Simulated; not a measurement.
# Li4C2O6, PBEsol: a self-consistent calculation at fixed positions

Program: an electronic-structure code (development build), plane waves with its own PAW datasets. The cell is strained, with displaced atoms. It was generated, and needn't be a real material.

## Input

Lengths are in Å, energies in eV and positions fractional. Keys for the starting density, mixing and convergence are left out.

```yaml
crystal:
  lattice:
    - [4.235008, 2.445945, -0.020802]
    - [4.202155, -2.390715, 0.017354]
    - [2.629061, 0.060353, -5.711784]
  atoms:
    - { symbol: Li, position: [0.637182, 0.748719, 0.163544] }
    - { symbol: Li, position: [0.259713, 0.326233, 0.332846] }
    - { symbol: Li, position: [0.374422, 0.255896, 0.826878] }
    - { symbol: Li, position: [0.74456, 0.646892, 0.667219] }
    - { symbol: C, position: [0.059809, 0.940659, 0.74843] }
    - { symbol: C, position: [0.950766, 0.057544, 0.266574] }
    - { symbol: O, position: [0.328785, 0.665884, 0.748026] }
    - { symbol: O, position: [0.686573, 0.321674, 0.246706] }
    - { symbol: O, position: [0.084618, 0.200959, 0.687677] }
    - { symbol: O, position: [0.792967, 0.916883, 0.822469] }
    - { symbol: O, position: [0.937381, 0.778569, 0.315634] }
    - { symbol: O, position: [0.233048, 0.063471, 0.195554] }
kpoints:
  mp_grid: { grid: [5, 5, 3], shift: [0.5, 0.0, 0.0] }
magnetization:
  spin_polarized: false
scf:
  occupations: { method: cold, width: 0.0519 }
  lower_state_search: "off"
hamiltonian:
  pseudopotentials: { kind: paw }
  xc: pbesol
basis:
  ecutwfc: 420
```

## Result

- Free energy: -4678.0736 eV per cell, -389.8395 eV per atom (its zero depends on the PAW datasets)
- Energy extrapolated to zero smearing: -4678.0736 eV per cell
- Valence electrons: 56
- k-points at the start of the run: 38
- Spin: not polarised

Electrons near each atom are the smooth valence density's integral over a sphere (radii in Å: Li 1.40, C 1.06, O 0.95). The spheres may overlap, only waves up to 11 Å⁻¹ are summed, and the values aren't ionic charges.

| Atom | Electrons |
|---|---|
| Li 1 | 4.00 |
| Li 2 | 3.78 |
| Li 3 | 3.85 |
| Li 4 | 3.62 |
| C 5 | 6.18 |
| C 6 | 5.87 |
| O 7 | 5.96 |
| O 8 | 5.96 |
| O 9 | 6.06 |
| O 10 | 6.03 |
| O 11 | 5.95 |
| O 12 | 5.99 |

Long-wave Fourier components of the smooth valence density, as its integral over the cell times exp(-iG·r), in electrons:

| h k l | d, Å | Re | Im |
|---|---|---|---|
| 0 0 1 | 5.710 | -0.39 | -0.12 |
| 1 0 0 | 4.100 | 8.41 | -0.66 |
| 0 1 0 | 4.079 | 9.26 | 0.43 |
| 1 1 1 | 4.064 | -1.13 | 1.07 |
| 1 1 0 | 3.831 | 3.68 | -0.24 |
| 1 0 1 | 3.782 | 0.53 | 0.76 |
| 0 1 1 | 3.707 | -1.84 | -0.13 |
| 0 1 -1 | 3.032 | 7.52 | 0.85 |
| 1 0 -1 | 3.010 | -7.96 | 0.90 |
| 1 1 2 | 2.958 | -23.4 | 0.97 |
| 0 0 2 | 2.855 | -28.4 | 0.77 |
| 1 1 -1 | 2.701 | 0.61 | 0.08 |
| 1 0 2 | 2.657 | -7.59 | 2.44 |
| 0 1 2 | 2.610 | -7.43 | 1.07 |

This state isn't known to be the ground state.
